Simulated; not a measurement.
# NiAgO2, r2SCAN: a self-consistent calculation at fixed positions

Program: an electronic-structure code (development build), plane waves with its own PAW datasets. The cell is strained, with displaced atoms. It was generated, and needn't be a real material.

## Input

Lengths are in Å, energies in eV and positions fractional. Keys for the starting density, mixing and convergence are left out.

```yaml
crystal:
  lattice:
    - [2.958446, -0.067142, -0.000376]
    - [-1.537369, 2.636484, -0.103114]
    - [0.037981, -1.983796, 6.267969]
  atoms:
    - { symbol: Ni, position: [0.514118, 0.997582, 0.497634] }
    - { symbol: Ag, position: [0.998118, 0.009416, 0.000597] }
    - { symbol: O, position: [0.120203, 0.227196, 0.346105] }
    - { symbol: O, position: [0.877659, 0.769593, 0.657573] }
kpoints:
  mp_grid: { grid: [7, 7, 3], shift: [0.5, 0.5, 0.5] }
magnetization:
  spin_polarized: false
scf:
  occupations: { method: fermi_dirac }
  lower_state_search: "off"
hamiltonian:
  pseudopotentials: { kind: paw }
  xc: r2scan
basis:
  ecutwfc: 500
```

## Result

- Free energy: -14584.0003 eV per cell, -3646.0001 eV per atom (its zero depends on the PAW datasets)
- Energy extrapolated to zero smearing: -14583.9522 eV per cell
- Valence electrons: 49
- k-points at the start of the run: 74
- Spin: not polarised

Electrons near each atom are the smooth valence density's integral over a sphere (radii in Å: Ni 1.38, Ag 1.40, O 0.95). The spheres may overlap, only waves up to 11 Å⁻¹ are summed, and the values aren't ionic charges.

| Atom | Electrons |
|---|---|
| Ni 1 | 18.23 |
| Ag 2 | 18.06 |
| O 3 | 5.65 |
| O 4 | 5.64 |

Long-wave Fourier components of the smooth valence density, as its integral over the cell times exp(-iG·r), in electrons:

| h k l | d, Å | Re | Im |
|---|---|---|---|
| 0 0 1 | 6.184 | -5.81 | -0.23 |
| 0 0 2 | 3.092 | 23.1 | 0.38 |
| 0 1 -1 | 2.598 | 4.66 | -0.49 |
| 1 -1 0 | 2.581 | 4.92 | 2.06 |
| 1 -1 1 | 2.546 | 24.0 | -0.37 |
| 1 0 0 | 2.484 | 4.16 | 1.24 |
| 1 0 -1 | 2.458 | 24.0 | -1.05 |
| 0 1 0 | 2.449 | 23.7 | -0.44 |
| 0 1 -2 | 2.345 | 14.9 | -0.93 |
| 1 -1 -1 | 2.245 | 14.4 | -0.69 |
| 1 -1 2 | 2.179 | -7.57 | 1.58 |
| 1 0 1 | 2.177 | 14.0 | -0.72 |
| 1 0 -2 | 2.126 | -7.68 | 1.30 |
| 0 0 3 | 2.062 | 4.28 | -0.79 |

This state isn't known to be the ground state.
